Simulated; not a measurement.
# N2SbLi2, BLYP: a self-consistent calculation at fixed positions

Program: an electronic-structure code (development build), plane waves with its own PAW datasets. The cell is a known structure type with other elements put in, at an estimated volume. It was generated, and needn't be a real material.

## Input

Lengths are in Å, energies in eV and positions fractional. Keys for the starting density, mixing and convergence are left out.

```yaml
crystal:
  lattice:
    - [0.0, 3.472325, 0.0]
    - [3.472325, 0.0, 0.0]
    - [1.736163, 1.736163, -5.818654]
  atoms:
    - { symbol: "N", position: [0.25, 0.75, 0.5] }
    - { symbol: "N", position: [0.75, 0.25, 0.5] }
    - { symbol: Sb, position: [0.0, 0.0, 0.0] }
    - { symbol: Li, position: [0.344, 0.344, 0.312] }
    - { symbol: Li, position: [0.656, 0.656, 0.688] }
kpoints:
  mp_grid: { grid: [5, 5, 3], shift: [0.0, 0.0, 0.5] }
magnetization:
  spin_polarized: false
scf:
  occupations: { method: fermi_dirac, width: 0.055 }
  lower_state_search: "off"
hamiltonian:
  pseudopotentials: { kind: paw }
  xc: blyp
basis:
  ecutwfc: 420
```

## Result

- Free energy: -7677.6209 eV per cell, -1535.5242 eV per atom (its zero depends on the PAW datasets)
- Energy extrapolated to zero smearing: -7677.6052 eV per cell
- Valence electrons: 31
- k-points at the start of the run: 24
- Spin: not polarised

Electrons near each atom are the smooth valence density's integral over a sphere (radii in Å: N 1.02, Sb 1.40, Li 1.40). The spheres may overlap, only waves up to 11 Å⁻¹ are summed, and the values aren't ionic charges.

| Atom | Electrons |
|---|---|
| N 1 | 4.38 |
| N 2 | 4.38 |
| Sb 3 | 12.88 |
| Li 4 | 3.40 |
| Li 5 | 3.40 |

Long-wave Fourier components of the smooth valence density, as its integral over the cell times exp(-iG·r), in electrons:

| h k l | d, Å | Re | Im |
|---|---|---|---|
| 0 0 1 | 5.819 | 1.56 | 0.00 |
| 0 1 0 | 3.327 | 7.34 | 0.00 |
| 0 1 1 | 3.327 | 7.34 | 0.00 |
| 1 0 0 | 3.327 | 7.34 | 0.00 |
| 1 0 1 | 3.327 | 7.34 | 0.00 |
| 0 0 2 | 2.909 | 12.5 | 0.00 |
| 0 1 -1 | 2.587 | 11.2 | 0.00 |
| 1 0 -1 | 2.587 | 11.2 | 0.00 |
| 0 1 2 | 2.587 | 11.2 | 0.00 |
| 1 0 2 | 2.587 | 11.2 | 0.00 |
| 1 -1 0 | 2.455 | 5.16 | 0.00 |
| 1 1 1 | 2.455 | 5.16 | 0.00 |
| 1 1 0 | 2.262 | 10.3 | 0.00 |
| 1 -1 1 | 2.262 | 10.3 | 0.00 |

This state isn't known to be the ground state.
